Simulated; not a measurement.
# Cl8Be4, PBE: a self-consistent calculation at fixed positions

Program: an electronic-structure code (development build), plane waves with its own PAW datasets. The cell is strained, with displaced atoms. It was generated, and needn't be a real material.

## Input

Lengths are in Å, energies in eV and positions fractional. Keys for the starting density, mixing and convergence are left out.

```yaml
crystal:
  lattice:
    - [2.633831, 4.975541, 7.907992]
    - [5.450418, -0.036011, -0.039073]
    - [2.71112, 5.091148, -2.734348]
  atoms:
    - { symbol: Cl, position: [0.053841, 0.102289, 0.169296] }
    - { symbol: Cl, position: [0.570228, 0.092726, 0.660127] }
    - { symbol: Cl, position: [0.44456, 0.896207, 0.344075] }
    - { symbol: Cl, position: [0.949556, 0.919348, 0.8162] }
    - { symbol: Cl, position: [0.198149, 0.311174, 0.590596] }
    - { symbol: Cl, position: [0.693475, 0.331838, 0.065412] }
    - { symbol: Cl, position: [0.308196, 0.658212, 0.93656] }
    - { symbol: Cl, position: [0.804639, 0.678929, 0.430458] }
    - { symbol: Be, position: [0.119489, 0.999101, 0.889458] }
    - { symbol: Be, position: [0.61891, 0.012514, 0.373222] }
    - { symbol: Be, position: [0.3743, 0.996218, 0.615676] }
    - { symbol: Be, position: [0.881492, 0.99124, 0.131583] }
kpoints:
  mp_grid: { grid: [2, 4, 3], shift: [0.0, 0.0, 0.5] }
magnetization:
  spin_polarized: false
scf:
  occupations: { method: fermi_dirac }
  lower_state_search: "off"
hamiltonian:
  pseudopotentials: { kind: paw }
  xc: pbe
basis:
  ecutwfc: 420
```

## Result

- Free energy: -9023.5447 eV per cell, -751.9621 eV per atom (its zero depends on the PAW datasets)
- Energy extrapolated to zero smearing: -9023.5447 eV per cell
- Valence electrons: 64
- k-points at the start of the run: 14
- Spin: not polarised

Electrons near each atom are the smooth valence density's integral over a sphere (radii in Å: Cl 1.28, Be 1.31). The spheres may overlap, only waves up to 11 Å⁻¹ are summed, and the values aren't ionic charges.

| Atom | Electrons |
|---|---|
| Cl 1 | 6.30 |
| Cl 2 | 6.27 |
| Cl 3 | 6.31 |
| Cl 4 | 6.28 |
| Cl 5 | 6.27 |
| Cl 6 | 6.22 |
| Cl 7 | 6.21 |
| Cl 8 | 6.24 |
| Be 9 | 2.33 |
| Be 10 | 2.33 |
| Be 11 | 2.21 |
| Be 12 | 2.16 |

Long-wave Fourier components of the smooth valence density, as its integral over the cell times exp(-iG·r), in electrons:

| h k l | d, Å | Re | Im |
|---|---|---|---|
| 1 0 0 | 9.342 | 0.03 | 0.38 |
| 0 0 1 | 5.770 | -0.62 | 0.80 |
| 1 0 1 | 5.079 | 10.5 | -0.28 |
| 0 1 0 | 4.829 | 12.1 | -0.61 |
| 1 1 1 | 4.776 | 13.1 | 0.02 |
| 1 0 -1 | 4.755 | 1.23 | -1.21 |
| 0 1 1 | 4.742 | -1.06 | -0.51 |
| 1 1 0 | 4.715 | 0.89 | -0.34 |
| 2 0 0 | 4.671 | -0.26 | -0.66 |
| 1 -1 0 | 3.963 | 1.02 | 1.08 |
| 2 1 1 | 3.888 | 0.33 | -0.14 |
| 1 -1 -1 | 3.835 | 0.20 | -0.21 |
| 2 1 0 | 3.779 | 0.74 | -0.47 |
| 2 0 1 | 3.769 | 0.48 | -0.94 |

This state isn't known to be the ground state.
